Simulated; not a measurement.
# InNb4S8, r2SCAN: a self-consistent calculation at fixed positions

Program: an electronic-structure code (development build), plane waves with its own PAW datasets. The cell is a known structure type with other elements put in, then strained and with its atoms displaced. It was generated, and needn't be a real material.

## Input

Lengths are in Å, energies in eV and positions fractional. Keys for the starting density, mixing and convergence are left out.

```yaml
crystal:
  lattice:
    - [0.037273, 5.010698, 4.940538]
    - [5.101263, -0.071209, 5.049021]
    - [4.951196, 4.969113, 0.078857]
  atoms:
    - { symbol: In, position: [0.980233, 0.01165, 0.001728] }
    - { symbol: Nb, position: [0.611197, 0.609832, 0.612572] }
    - { symbol: Nb, position: [0.15677, 0.612032, 0.60348] }
    - { symbol: Nb, position: [0.610688, 0.621427, 0.173897] }
    - { symbol: Nb, position: [0.63251, 0.158795, 0.609742] }
    - { symbol: S, position: [0.365756, 0.364947, 0.38084] }
    - { symbol: S, position: [0.906424, 0.391622, 0.378998] }
    - { symbol: S, position: [0.372071, 0.347772, 0.922682] }
    - { symbol: S, position: [0.339036, 0.917534, 0.377992] }
    - { symbol: S, position: [0.887092, 0.890294, 0.833398] }
    - { symbol: S, position: [0.395076, 0.836425, 0.877641] }
    - { symbol: S, position: [0.894532, 0.854889, 0.407515] }
    - { symbol: S, position: [0.854828, 0.397476, 0.869125] }
kpoints:
  mp_grid: { grid: [3, 3, 3], shift: [0.0, 0.0, 0.5] }
magnetization:
  spin_polarized: false
scf:
  occupations: { method: fermi_dirac }
  lower_state_search: "off"
hamiltonian:
  pseudopotentials: { kind: paw }
  xc: r2scan
basis:
  ecutwfc: 500
```

## Result

- Free energy: -31125.3735 eV per cell, -2394.2595 eV per atom (its zero depends on the PAW datasets)
- Energy extrapolated to zero smearing: -31125.2602 eV per cell
- Valence electrons: 113
- k-points at the start of the run: 14
- Spin: not polarised

Electrons near each atom are the smooth valence density's integral over a sphere (radii in Å: In 1.40, Nb 1.40, S 1.32). The spheres may overlap, only waves up to 11 Å⁻¹ are summed, and the values aren't ionic charges.

| Atom | Electrons |
|---|---|
| In 1 | 11.91 |
| Nb 2 | 11.44 |
| Nb 3 | 11.47 |
| Nb 4 | 11.25 |
| Nb 5 | 11.28 |
| S 6 | 5.49 |
| S 7 | 5.52 |
| S 8 | 5.34 |
| S 9 | 5.39 |
| S 10 | 5.69 |
| S 11 | 5.54 |
| S 12 | 5.69 |
| S 13 | 5.63 |

Long-wave Fourier components of the smooth valence density, as its integral over the cell times exp(-iG·r), in electrons:

| h k l | d, Å | Re | Im |
|---|---|---|---|
| 0 1 0 | 5.895 | -7.74 | 11.1 |
| 1 1 1 | 5.786 | -7.22 | -8.69 |
| 1 0 0 | 5.726 | -5.38 | 12.2 |
| 0 0 1 | 5.664 | -10.0 | 11.0 |
| 1 0 1 | 5.024 | 8.29 | 1.41 |
| 0 1 1 | 5.004 | 14.2 | -0.89 |
| 1 1 0 | 4.953 | 15.3 | 0.27 |
| 1 2 1 | 3.588 | 9.13 | -0.01 |
| 1 -1 0 | 3.586 | 9.34 | 0.77 |
| 0 1 -1 | 3.537 | 9.60 | -2.49 |
| 2 1 1 | 3.518 | 8.82 | -1.45 |
| 1 1 2 | 3.507 | 10.2 | 2.54 |
| 1 0 -1 | 3.456 | 9.16 | -0.45 |
| 0 2 1 | 3.068 | 12.4 | 8.82 |

This state isn't known to be the ground state.
